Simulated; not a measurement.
# PbTiO3, a composed functional: a self-consistent calculation at fixed positions

Program: an electronic-structure code (development build), plane waves with its own PAW datasets. The cell matches entry 2107523 of the Crystallography Open Database, at 1.023 times its volume per atom.

## Input

Lengths are in Å, energies in eV and positions fractional. Keys for the starting density, mixing and convergence are left out.

```yaml
crystal:
  lattice:
    - [3.941502, 0.0, 0.0]
    - [0.0, 3.941502, 0.0]
    - [0.0, 0.0, 4.15572173]
  atoms:
    - { symbol: Pb, position: [0.0, 0.0, 0.0] }
    - { symbol: Ti, position: [0.5, 0.5, 0.5347] }
    - { symbol: O, position: [0.5, 0.5, 0.102] }
    - { symbol: O, position: [0.5, 0.0, 0.605] }
    - { symbol: O, position: [0.0, 0.5, 0.605] }
kpoints:
  mp_grid: { grid: [5, 5, 4], shift: [0.0, 0.0, 0.0] }
magnetization:
  spin_polarized: false
scf:
  occupations: { method: tetrahedron }
  lower_state_search: "off"
hamiltonian:
  pseudopotentials: { kind: paw }
  xc: { exchange: slater, correlation: lyp }
basis:
  ecutwfc: 420
```

## Result

- Free energy: -15566.9083 eV per cell, -3113.3817 eV per atom (its zero depends on the PAW datasets)
- Valence electrons: 44
- k-points at the start of the run: 18
- Spin: not polarised

Electrons near each atom are the smooth valence density's integral over a sphere (radii in Å: Pb 1.40, Ti 1.40, O 0.95). The spheres may overlap, only waves up to 11 Å⁻¹ are summed, and the values aren't ionic charges.

| Atom | Electrons |
|---|---|
| Pb 1 | 11.80 |
| Ti 2 | 11.92 |
| O 3 | 5.61 |
| O 4 | 5.63 |
| O 5 | 5.63 |

Long-wave Fourier components of the smooth valence density, as its integral over the cell times exp(-iG·r), in electrons:

| h k l | d, Å | Re | Im |
|---|---|---|---|
| 0 0 1 | 4.156 | -3.00 | 5.11 |
| 0 1 0 | 3.942 | -4.32 | 0.00 |
| 1 0 0 | 3.942 | -4.32 | 0.00 |
| 0 1 1 | 2.860 | 10.3 | 1.09 |
| 0 1 -1 | 2.860 | 10.3 | -1.09 |
| 1 0 1 | 2.860 | 10.3 | 1.09 |
| 1 0 -1 | 2.860 | 10.3 | -1.09 |
| 1 1 0 | 2.787 | 9.34 | 0.00 |
| 1 -1 0 | 2.787 | 9.34 | 0.00 |
| 1 1 1 | 2.315 | 8.40 | -5.36 |
| 1 1 -1 | 2.315 | 8.40 | 5.36 |
| 1 -1 1 | 2.315 | 8.40 | -5.36 |
| 1 -1 -1 | 2.315 | 8.40 | 5.36 |
| 0 0 2 | 2.078 | 11.5 | -11.2 |

This state isn't known to be the ground state.
